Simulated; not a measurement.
# Sr4Pd4In2, a composed functional: a self-consistent calculation at fixed positions

Program: an electronic-structure code (development build), plane waves with its own PAW datasets. The cell matches entry 7222639 of the Crystallography Open Database, at 1.047 times its volume per atom.

## Input

Lengths are in Å, energies in eV and positions fractional. Keys for the starting density, mixing and convergence are left out.

```yaml
crystal:
  lattice:
    - [0.0, 6.128434, 0.0]
    - [5.32468, -3.064217, 0.0]
    - [1.994772, 0.0, -8.195315]
  atoms:
    - { symbol: Sr, position: [0.49104, 0.70288, 0.64786] }
    - { symbol: Sr, position: [0.78816, 0.29712, 0.85214] }
    - { symbol: Sr, position: [0.50896, 0.29712, 0.35214] }
    - { symbol: Sr, position: [0.21184, 0.70288, 0.14786] }
    - { symbol: Pd, position: [0.2688, 0.26626, 0.99699] }
    - { symbol: Pd, position: [0.00254, 0.73374, 0.50301] }
    - { symbol: Pd, position: [0.7312, 0.73374, 0.00301] }
    - { symbol: Pd, position: [0.99746, 0.26626, 0.49699] }
    - { symbol: In, position: [0.1345, 0.0, 0.75] }
    - { symbol: In, position: [0.8655, 0.0, 0.25] }
kpoints:
  mp_grid: { grid: [4, 4, 3], shift: [0.0, 0.0, 0.5] }
magnetization:
  spin_polarized: false
scf:
  occupations: { method: gaussian, width: 0.2316 }
  lower_state_search: "off"
hamiltonian:
  pseudopotentials: { kind: paw }
  xc: { exchange: { slater: 0.75, b88: 0.25 }, correlation: lyp }
basis:
  ecutwfc: 420
```

## Result

- Free energy: -52025.6665 eV per cell, -5202.5666 eV per atom (its zero depends on the PAW datasets)
- Energy extrapolated to zero smearing: -52025.5916 eV per cell
- Valence electrons: 138
- k-points at the start of the run: 17
- Spin: not polarised

Electrons near each atom are the smooth valence density's integral over a sphere (radii in Å: Sr 1.40, Pd 1.40, In 1.40). The spheres may overlap, only waves up to 11 Å⁻¹ are summed, and the values aren't ionic charges.

| Atom | Electrons |
|---|---|
| Sr 1 | 8.02 |
| Sr 2 | 8.02 |
| Sr 3 | 8.02 |
| Sr 4 | 8.02 |
| Pd 5 | 17.20 |
| Pd 6 | 17.20 |
| Pd 7 | 17.20 |
| Pd 8 | 17.20 |
| In 9 | 11.54 |
| In 10 | 11.54 |

Long-wave Fourier components of the smooth valence density, as its integral over the cell times exp(-iG·r), in electrons:

| h k l | d, Å | Re | Im |
|---|---|---|---|
| 1 0 0 | 5.273 | 30.4 | 0.00 |
| 1 -1 0 | 5.273 | 30.4 | 0.00 |
| 0 1 0 | 5.174 | 6.27 | 0.00 |
| 1 0 1 | 4.700 | -17.7 | 0.00 |
| 1 -1 -1 | 4.700 | 17.7 | 0.00 |
| 1 0 -1 | 4.210 | -28.4 | 0.00 |
| 1 -1 1 | 4.210 | 28.4 | 0.00 |
| 0 0 2 | 4.098 | 30.6 | 0.00 |
| 0 1 2 | 3.661 | 1.60 | 0.00 |
| 1 0 2 | 3.443 | 4.16 | 0.00 |
| 1 -1 -2 | 3.443 | 4.16 | 0.00 |
| 2 -1 0 | 3.064 | -11.7 | 0.00 |
| 1 0 -2 | 3.062 | 21.2 | 0.00 |
| 1 -1 2 | 3.062 | 21.2 | 0.00 |

This state isn't known to be the ground state.
